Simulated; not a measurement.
# Nb2C, PBE: a self-consistent calculation at fixed positions

Program: an electronic-structure code (development build), plane waves with its own PAW datasets. The cell is a known structure type with other elements put in, then strained and with its atoms displaced. It was generated, and needn't be a real material.

## Input

Lengths are in Å, energies in eV and positions fractional. Keys for the starting density, mixing and convergence are left out.

```yaml
crystal:
  lattice:
    - [0.008771, 2.621591, 2.581015]
    - [2.561775, 0.057097, 2.53269]
    - [2.576614, 2.588104, 0.042258]
  atoms:
    - { symbol: Nb, position: [0.25813, 0.246352, 0.261653] }
    - { symbol: Nb, position: [0.766316, 0.766269, 0.761071] }
    - { symbol: C, position: [0.972733, 0.989593, 0.003886] }
kpoints:
  mp_grid: { grid: [6, 6, 6], shift: [0.5, 0.0, 0.0] }
magnetization:
  spin_polarized: false
scf:
  occupations: { method: fermi_dirac }
  lower_state_search: "off"
hamiltonian:
  pseudopotentials: { kind: paw }
  xc: pbe
basis:
  ecutwfc: 420
```

## Result

- Free energy: -9352.8293 eV per cell, -3117.6098 eV per atom (its zero depends on the PAW datasets)
- Energy extrapolated to zero smearing: -9352.8020 eV per cell
- Valence electrons: 30
- k-points at the start of the run: 108
- Spin: not polarised

Electrons near each atom are the smooth valence density's integral over a sphere (radii in Å: Nb 1.40, C 1.06). The spheres may overlap, only waves up to 11 Å⁻¹ are summed, and the values aren't ionic charges.

| Atom | Electrons |
|---|---|
| Nb 1 | 12.46 |
| Nb 2 | 12.48 |
| C 3 | 4.29 |

Long-wave Fourier components of the smooth valence density, as its integral over the cell times exp(-iG·r), in electrons:

| h k l | d, Å | Re | Im |
|---|---|---|---|
| 1 1 1 | 2.996 | 1.19 | 0.74 |
| 1 0 0 | 2.983 | 2.75 | 0.38 |
| 0 0 1 | 2.930 | 2.35 | -0.06 |
| 0 1 0 | 2.908 | 3.19 | 0.12 |
| 1 0 1 | 2.575 | -9.32 | 2.03 |
| 0 1 1 | 2.565 | -9.28 | 1.36 |
| 1 1 0 | 2.534 | -9.15 | 1.81 |
| 2 1 1 | 1.839 | 6.89 | -1.18 |
| 1 1 2 | 1.826 | 6.86 | -1.34 |
| 1 -1 0 | 1.809 | 6.94 | -0.11 |
| 1 0 -1 | 1.805 | 6.88 | 0.17 |
| 1 2 1 | 1.800 | 6.60 | -1.01 |
| 0 1 -1 | 1.775 | 6.61 | 0.27 |
| 2 1 2 | 1.569 | 0.88 | 0.09 |

This state isn't known to be the ground state.
